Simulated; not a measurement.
# Sn4Nb10Si2, PBE: a self-consistent calculation at fixed positions

Program: an electronic-structure code (development build), plane waves with its own PAW datasets. The cell is strained, with displaced atoms. It was generated, and needn't be a real material.

## Input

Lengths are in Å, energies in eV and positions fractional. Keys for the starting density, mixing and convergence are left out.

```yaml
crystal:
  lattice:
    - [0.058412, 0.020209, 5.2112]
    - [5.491126, -5.504358, 2.644789]
    - [5.442543, 5.514188, -2.524951]
  atoms:
    - { symbol: Sn, position: [0.671713, 0.506455, 0.841122] }
    - { symbol: Sn, position: [0.180155, 0.16161, 0.501386] }
    - { symbol: Sn, position: [0.332585, 0.498886, 0.169554] }
    - { symbol: Sn, position: [0.827801, 0.833851, 0.501912] }
    - { symbol: Nb, position: [0.202244, 0.862523, 0.27681] }
    - { symbol: Nb, position: [0.060227, 0.715073, 0.859557] }
    - { symbol: Nb, position: [0.783807, 0.129695, 0.717084] }
    - { symbol: Nb, position: [0.932336, 0.285683, 0.144773] }
    - { symbol: Nb, position: [0.283699, 0.280155, 0.863718] }
    - { symbol: Nb, position: [0.433612, 0.84934, 0.719117] }
    - { symbol: Nb, position: [0.720777, 0.717965, 0.145701] }
    - { symbol: Nb, position: [0.55991, 0.145622, 0.285971] }
    - { symbol: Nb, position: [0.756385, 0.500931, 0.499491] }
    - { symbol: Nb, position: [0.249075, 0.503935, 0.499186] }
    - { symbol: Si, position: [0.245546, 0.999538, 0.999349] }
    - { symbol: Si, position: [0.757263, 0.987163, 0.005836] }
kpoints:
  mp_grid: { grid: [4, 3, 3], shift: [0.5, 0.5, 0.5] }
magnetization:
  spin_polarized: false
scf:
  occupations: { method: fermi_dirac }
  lower_state_search: "off"
hamiltonian:
  pseudopotentials: { kind: paw }
  xc: pbe
basis:
  ecutwfc: 420
```

## Result

- Free energy: -70895.8010 eV per cell, -4430.9876 eV per atom (its zero depends on the PAW datasets)
- Energy extrapolated to zero smearing: -70895.6308 eV per cell
- Valence electrons: 194
- k-points at the start of the run: 18
- Spin: not polarised

Electrons near each atom are the smooth valence density's integral over a sphere (radii in Å: Sn 1.40, Nb 1.40, Si 1.40). The spheres may overlap, only waves up to 11 Å⁻¹ are summed, and the values aren't ionic charges.

| Atom | Electrons |
|---|---|
| Sn 1 | 12.49 |
| Sn 2 | 12.48 |
| Sn 3 | 12.51 |
| Sn 4 | 12.52 |
| Nb 5 | 11.23 |
| Nb 6 | 11.22 |
| Nb 7 | 11.18 |
| Nb 8 | 11.18 |
| Nb 9 | 11.16 |
| Nb 10 | 11.21 |
| Nb 11 | 11.24 |
| Nb 12 | 11.19 |
| Nb 13 | 11.40 |
| Nb 14 | 11.40 |
| Si 15 | 3.61 |
| Si 16 | 3.64 |

Long-wave Fourier components of the smooth valence density, as its integral over the cell times exp(-iG·r), in electrons:

| h k l | d, Å | Re | Im |
|---|---|---|---|
| 0 0 1 | 7.774 | -8.97 | -1.02 |
| 0 1 0 | 7.761 | -9.17 | 1.84 |
| 0 1 -1 | 5.519 | -6.33 | -0.74 |
| 0 1 1 | 5.466 | -9.67 | 1.03 |
| 1 1 0 | 4.744 | -3.83 | 1.08 |
| 1 0 0 | 4.726 | 0.91 | 0.22 |
| 1 1 -1 | 4.698 | 0.02 | -0.23 |
| 1 0 -1 | 4.663 | 2.91 | 0.61 |
| 0 0 2 | 3.887 | -7.60 | 0.44 |
| 0 2 0 | 3.880 | -6.91 | -1.51 |
| 1 1 1 | 3.612 | 10.5 | -1.51 |
| 1 0 1 | 3.611 | -9.84 | -0.12 |
| 1 2 0 | 3.597 | -9.06 | 1.94 |
| 1 2 -1 | 3.584 | 11.4 | -1.40 |

This state isn't known to be the ground state.
